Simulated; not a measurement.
# Te2Li2Be2, PBE: a self-consistent calculation at fixed positions

Program: an electronic-structure code (development build), plane waves with its own PAW datasets. The cell is a known structure type with other elements put in, then strained and with its atoms displaced. It was generated, and needn't be a real material.

## Input

Lengths are in Å, energies in eV and positions fractional. Keys for the starting density, mixing and convergence are left out.

```yaml
crystal:
  lattice:
    - [4.048103, -0.002125, -0.0039]
    - [-0.002125, 4.040721, 0.00794]
    - [-0.006469, 0.013172, 6.693042]
  atoms:
    - { symbol: Te, position: [0.925311, 0.516417, 0.771626] }
    - { symbol: Te, position: [0.488647, 0.079718, 0.210128] }
    - { symbol: Li, position: [0.901432, 0.477703, 0.351182] }
    - { symbol: Li, position: [0.547877, 0.959311, 0.595991] }
    - { symbol: Be, position: [0.019842, 0.008144, 0.016827] }
    - { symbol: Be, position: [0.527993, 0.474552, 0.976776] }
kpoints:
  mp_grid: { grid: [5, 5, 3], shift: [0.5, 0.5, 0.0] }
magnetization:
  spin_polarized: false
scf:
  occupations: { method: fermi_dirac }
  lower_state_search: "off"
hamiltonian:
  pseudopotentials: { kind: paw }
  xc: pbe
basis:
  ecutwfc: 420
```

## Result

- Free energy: -14553.7452 eV per cell, -2425.6242 eV per atom (its zero depends on the PAW datasets)
- Energy extrapolated to zero smearing: -14553.6896 eV per cell
- Valence electrons: 42
- k-points at the start of the run: 38
- Spin: not polarised

Electrons near each atom are the smooth valence density's integral over a sphere (radii in Å: Te 1.40, Li 1.40, Be 1.31). The spheres may overlap, only waves up to 11 Å⁻¹ are summed, and the values aren't ionic charges.

| Atom | Electrons |
|---|---|
| Te 1 | 14.31 |
| Te 2 | 14.36 |
| Li 3 | 2.75 |
| Li 4 | 2.69 |
| Be 5 | 1.83 |
| Be 6 | 2.17 |

Long-wave Fourier components of the smooth valence density, as its integral over the cell times exp(-iG·r), in electrons:

| h k l | d, Å | Re | Im |
|---|---|---|---|
| 0 0 1 | 6.693 | 4.81 | -0.24 |
| 1 0 0 | 4.048 | -1.54 | 6.44 |
| 0 1 0 | 4.041 | -1.47 | -4.38 |
| 1 0 -1 | 3.467 | 4.15 | -17.6 |
| 0 1 1 | 3.465 | -6.05 | -18.4 |
| 1 0 1 | 3.461 | -5.62 | 16.2 |
| 0 1 -1 | 3.453 | 6.91 | 15.3 |
| 0 0 2 | 3.346 | -17.4 | -2.08 |
| 1 -1 0 | 2.861 | -17.3 | -9.94 |
| 1 1 0 | 2.858 | -18.7 | -0.72 |
| 1 -1 -1 | 2.635 | 1.06 | -2.51 |
| 1 1 1 | 2.630 | 5.16 | 0.63 |
| 1 1 -1 | 2.627 | -5.46 | 1.34 |
| 1 -1 1 | 2.627 | -1.03 | -1.92 |

This state isn't known to be the ground state.
